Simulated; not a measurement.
# Mg2Mo2N4, PBE: a self-consistent calculation at fixed positions

Program: an electronic-structure code (development build), plane waves with its own PAW datasets. The cell is strained, with displaced atoms. It was generated, and needn't be a real material.

## Input

Lengths are in Å, energies in eV and positions fractional. Keys for the starting density, mixing and convergence are left out.

```yaml
crystal:
  lattice:
    - [2.961549, 0.104332, -0.057919]
    - [-1.390416, 2.419805, 0.023394]
    - [-0.209929, -0.023295, 10.230776]
  atoms:
    - { symbol: Mg, position: [0.979715, 0.010578, 0.016082] }
    - { symbol: Mg, position: [0.032291, 0.01607, 0.489429] }
    - { symbol: Mo, position: [0.294737, 0.686295, 0.751898] }
    - { symbol: Mo, position: [0.680241, 0.34521, 0.254467] }
    - { symbol: "N", position: [0.320253, 0.618715, 0.152669] }
    - { symbol: "N", position: [0.66892, 0.357466, 0.639926] }
    - { symbol: "N", position: [0.344487, 0.644173, 0.373459] }
    - { symbol: "N", position: [0.610841, 0.294293, 0.854419] }
kpoints:
  mp_grid: { grid: [7, 7, 2], shift: [0.5, 0.5, 0.5] }
magnetization:
  spin_polarized: false
scf:
  occupations: { method: fermi_dirac, width: 0.0212 }
  lower_state_search: "off"
hamiltonian:
  pseudopotentials: { kind: paw }
  xc: pbe
basis:
  ecutwfc: 420
```

## Result

- Free energy: -15299.0403 eV per cell, -1912.3800 eV per atom (its zero depends on the PAW datasets)
- Energy extrapolated to zero smearing: -15299.0395 eV per cell
- Valence electrons: 68
- k-points at the start of the run: 49
- Spin: not polarised

Electrons near each atom are the smooth valence density's integral over a sphere (radii in Å: Mg 1.40, Mo 1.40, N 1.02). The spheres may overlap, only waves up to 11 Å⁻¹ are summed, and the values aren't ionic charges.

| Atom | Electrons |
|---|---|
| Mg 1 | 9.51 |
| Mg 2 | 9.87 |
| Mo 3 | 13.94 |
| Mo 4 | 13.86 |
| N 5 | 5.30 |
| N 6 | 5.14 |
| N 7 | 5.18 |
| N 8 | 5.24 |

Long-wave Fourier components of the smooth valence density, as the integral over the cell of the density times exp(-iG·r), in electrons:

| h k l | d, Å | Re | Im |
|---|---|---|---|
| 0 0 1 | 10.225 | -1.01 | -1.42 |
| 0 0 2 | 5.112 | -8.78 | 0.50 |
| 0 0 3 | 3.408 | -0.88 | -4.03 |
| 1 0 0 | 2.619 | 1.58 | -1.57 |
| 1 0 -1 | 2.559 | -4.38 | 2.46 |
| 0 0 4 | 2.556 | 14.5 | -0.46 |
| 1 0 1 | 2.515 | 4.42 | 0.76 |
| 0 1 0 | 2.467 | 0.61 | -1.33 |
| 1 -1 0 | 2.458 | 1.01 | -0.58 |
| 1 -1 -1 | 2.408 | 0.66 | 4.89 |
| 0 1 -1 | 2.400 | 4.24 | -1.22 |
| 0 1 1 | 2.397 | -2.77 | 0.61 |
| 1 -1 1 | 2.373 | -0.65 | -1.18 |
| 1 0 -2 | 2.366 | 16.7 | 1.57 |

This state isn't known to be the ground state.
